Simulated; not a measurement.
# Ho2Cl2O4H4, PBE: a self-consistent calculation at fixed positions

Program: an electronic-structure code (development build), plane waves with its own PAW datasets. The cell is a slab in vacuum. It was generated, and needn't be a real material.

## Input

Lengths are in Å, energies in eV and positions fractional. Keys for the starting density, mixing and convergence are left out.

```yaml
crystal:
  lattice:
    - [3.656181, 0.0, 0.0]
    - [0.175288, -6.129485, 0.0]
    - [0.0, 0.0, 13.925108]
  atoms:
    - { symbol: Ho, position: [0.246758, 0.248781, 0.051119] }
    - { symbol: Ho, position: [0.740689, 0.450449, 0.403726] }
    - { symbol: Cl, position: [0.76288, 0.102805, 0.194567] }
    - { symbol: Cl, position: [0.202389, 0.587545, 0.262143] }
    - { symbol: O, position: [0.729888, 0.809948, 0.413425] }
    - { symbol: O, position: [0.244447, 0.861725, 0.044838] }
    - { symbol: H, position: [0.734467, 0.89431, 0.346963] }
    - { symbol: H, position: [0.243121, 0.8, 0.108835] }
    - { symbol: O, position: [0.752977, 0.514498, 0.079959] }
    - { symbol: O, position: [0.206218, 0.189521, 0.38238] }
    - { symbol: H, position: [0.711929, 0.568772, 0.138451] }
    - { symbol: H, position: [0.223978, 0.1165, 0.316458] }
kpoints:
  mp_grid: { grid: [5, 3, 1], shift: [0.5, 0.0, 0.0] }
magnetization:
  spin_polarized: false
scf:
  occupations: { method: fermi_dirac }
  lower_state_search: "off"
hamiltonian:
  pseudopotentials: { kind: paw }
  xc: pbe
basis:
  ecutwfc: 420
```

## Result

- Free energy: -27131.5166 eV per cell, -2260.9597 eV per atom (its zero depends on the PAW datasets)
- Energy extrapolated to zero smearing: -27130.7860 eV per cell
- Valence electrons: 84
- k-points at the start of the run: 8
- Spin: not polarised

Electrons near each atom are the smooth valence density's integral over a sphere (radii in Å: Ho 1.40, Cl 1.28, O 0.95, H 0.66). The spheres may overlap, only waves up to 11 Å⁻¹ are summed, and the values aren't ionic charges.

| Atom | Electrons |
|---|---|
| Ho 1 | 18.80 |
| Ho 2 | 18.88 |
| Cl 3 | 6.21 |
| Cl 4 | 6.22 |
| O 5 | 5.66 |
| O 6 | 5.70 |
| H 7 | 0.83 |
| H 8 | 1.05 |
| O 9 | 5.84 |
| O 10 | 5.73 |
| H 11 | 1.27 |
| H 12 | 0.91 |

Long-wave Fourier components of the smooth valence density, as its integral over the cell times exp(-iG·r), in electrons:

| h k l | d, Å | Re | Im |
|---|---|---|---|
| 0 0 1 | 13.925 | 6.27 | -46.0 |
| 0 0 2 | 6.963 | 21.2 | 5.93 |
| 0 1 0 | 6.130 | -14.3 | -17.9 |
| 0 1 1 | 5.610 | 2.35 | -0.17 |
| 0 1 -1 | 5.610 | 18.1 | -17.8 |
| 0 0 3 | 4.642 | 18.4 | -43.0 |
| 0 1 2 | 4.601 | -7.07 | -20.0 |
| 0 1 -2 | 4.601 | 0.62 | 1.42 |
| 0 1 3 | 3.700 | -16.5 | 4.14 |
| 0 1 -3 | 3.700 | 9.72 | -18.8 |
| 1 0 0 | 3.655 | 2.04 | 0.30 |
| 1 0 1 | 3.535 | 4.77 | -27.6 |
| 1 0 -1 | 3.535 | -3.31 | -23.9 |
| 0 0 4 | 3.481 | -11.4 | -6.51 |

This state isn't known to be the ground state.
